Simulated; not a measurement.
# YbMn2Sb2, PBE +U: a self-consistent calculation at fixed positions

Program: an electronic-structure code (development build), plane waves with its own PAW datasets. The cell matches entry 1525187 of the Crystallography Open Database, at 1.016 times its volume per atom.

## Input

Lengths are in Å, energies in eV and positions fractional. Keys for the starting density, mixing and convergence are left out.

```yaml
crystal:
  lattice:
    - [4.54523723, 0.0, 0.0]
    - [-2.27261862, 3.93629405, 0.0]
    - [0.0, 0.0, 7.47722684]
  atoms:
    - { symbol: Yb, position: [0.0, 0.0, 0.0], spin: 1.0 }
    - { symbol: Mn, position: [0.3333, 0.6667, 0.62], spin: -4.5 }
    - { symbol: Mn, position: [0.6667, 0.3333, 0.38], spin: 4.5 }
    - { symbol: Sb, position: [0.3333, 0.6667, 0.26], spin: 0.0 }
    - { symbol: Sb, position: [0.6667, 0.3333, 0.74], spin: 0.0 }
kpoints:
  mp_grid: { grid: [5, 5, 3], shift: [0.0, 0.0, 0.5] }
magnetization:
  spin_polarized: true
scf:
  occupations: { method: gaussian, width: 0.0495 }
hamiltonian:
  pseudopotentials: { kind: paw }
  xc: pbe
  hubbard:
    projectors: all-electron-ortho-atomic
    sites:
      - { species: Mn, l: d, u_eff: 2.3 }
      - { species: Yb, l: f, u_eff: 4.84 }
basis:
  ecutwfc: 420
```

## Result

- Free energy: -34561.2327 eV per cell, -6912.2465 eV per atom (its zero depends on the PAW datasets)
- Energy extrapolated to zero smearing: -34561.2327 eV per cell
- Valence electrons: 84
- k-points at the start of the run: 24
- Spin: collinear
- Total spin moment of the cell: about 0.0 μB

Electrons near each atom are the smooth valence density's integral over a sphere (radii in Å: Yb 1.40, Mn 1.40, Sb 1.40). The spheres may overlap, only waves up to 11 Å⁻¹ are summed, and the values aren't ionic charges. The spin moments are the program's own, from other spheres that don't overlap.

| Atom | Electrons | Spin moment, μB |
|---|---|---|
| Yb 1 | 22.04 | 0.00 |
| Mn 2 | 13.99 | -4.24 |
| Mn 3 | 13.99 | 4.24 |
| Sb 4 | 13.32 | 0.00 |
| Sb 5 | 13.32 | 0.00 |

Long-wave Fourier components of the smooth valence density, as its integral over the cell times exp(-iG·r), in electrons:

| h k l | d, Å | Re | Im |
|---|---|---|---|
| 0 0 1 | 7.477 | 0.18 | 0.00 |
| 0 1 0 | 3.936 | -3.81 | 0.00 |
| 1 0 0 | 3.936 | -3.81 | 0.00 |
| 1 -1 0 | 3.936 | -3.83 | 0.00 |
| 0 0 2 | 3.739 | -0.92 | 0.00 |
| 0 1 1 | 3.483 | 30.7 | 0.00 |
| 0 1 -1 | 3.483 | 22.5 | 0.00 |
| 1 0 1 | 3.483 | 22.5 | 0.00 |
| 1 0 -1 | 3.483 | 30.7 | 0.00 |
| 1 -1 1 | 3.483 | 30.7 | 0.00 |
| 1 -1 -1 | 3.483 | 22.5 | 0.00 |
| 0 1 2 | 2.711 | 37.9 | 0.00 |
| 0 1 -2 | 2.711 | 8.07 | 0.00 |
| 1 0 2 | 2.711 | 8.07 | 0.00 |

This state isn't known to be the ground state.
